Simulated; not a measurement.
# Ca2Zn4, PBE: a self-consistent calculation at fixed positions

Program: an electronic-structure code (development build), plane waves with its own PAW datasets. The cell is a known structure type with other elements put in, then strained and with its atoms displaced. It was generated, and needn't be a real material.

## Input

Lengths are in Å, energies in eV and positions fractional. Keys for the starting density, mixing and convergence are left out.

```yaml
crystal:
  lattice:
    - [-2.365011, 3.697734, 3.790621]
    - [4.72539, 0.047129, -0.049808]
    - [2.441882, 3.967609, -4.012655]
  atoms:
    - { symbol: Ca, position: [0.314967, 0.077223, 0.189341] }
    - { symbol: Ca, position: [0.662291, 0.948722, 0.7899] }
    - { symbol: Zn, position: [0.270284, 0.340447, 0.606207] }
    - { symbol: Zn, position: [0.868995, 0.330224, 0.204189] }
    - { symbol: Zn, position: [0.694928, 0.640688, 0.408559] }
    - { symbol: Zn, position: [0.075249, 0.675322, 0.762486] }
kpoints:
  mp_grid: { grid: [4, 5, 3], shift: [0.5, 0.0, 0.0] }
magnetization:
  spin_polarized: false
scf:
  occupations: { method: fermi_dirac }
  lower_state_search: "off"
hamiltonian:
  pseudopotentials: { kind: paw }
  xc: pbe
basis:
  ecutwfc: 420
```

## Result

- Free energy: -16911.3439 eV per cell, -2818.5573 eV per atom (its zero depends on the PAW datasets)
- Energy extrapolated to zero smearing: -16911.2854 eV per cell
- Valence electrons: 68
- k-points at the start of the run: 30
- Spin: not polarised

Electrons near each atom are the smooth valence density's integral over a sphere (radii in Å: Ca 1.40, Zn 1.40). The spheres may overlap, only waves up to 11 Å⁻¹ are summed, and the values aren't ionic charges.

| Atom | Electrons |
|---|---|
| Ca 1 | 8.35 |
| Ca 2 | 8.38 |
| Zn 3 | 11.16 |
| Zn 4 | 11.09 |
| Zn 5 | 11.16 |
| Zn 6 | 11.14 |

Long-wave Fourier components of the smooth valence density, as its integral over the cell times exp(-iG·r), in electrons:

| h k l | d, Å | Re | Im |
|---|---|---|---|
| 0 0 1 | 5.607 | -8.52 | 1.56 |
| 1 0 0 | 5.294 | 4.37 | 1.88 |
| 1 -1 -1 | 4.069 | -8.82 | -0.86 |
| 0 1 1 | 4.055 | -1.25 | -1.36 |
| 0 1 0 | 3.997 | -7.85 | -1.54 |
| 1 -1 0 | 3.986 | -0.38 | -2.63 |
| 1 0 -1 | 3.871 | -6.18 | -1.67 |
| 1 0 1 | 3.827 | 14.9 | 3.01 |
| 1 -1 -2 | 2.869 | 17.3 | -0.18 |
| 0 1 2 | 2.855 | -24.1 | 0.39 |
| 0 0 2 | 2.803 | -18.0 | -4.73 |
| 0 1 -1 | 2.795 | 19.5 | -2.53 |
| 1 -1 1 | 2.783 | -21.7 | -1.05 |
| 2 -1 -1 | 2.760 | -18.3 | -3.41 |

This state isn't known to be the ground state.
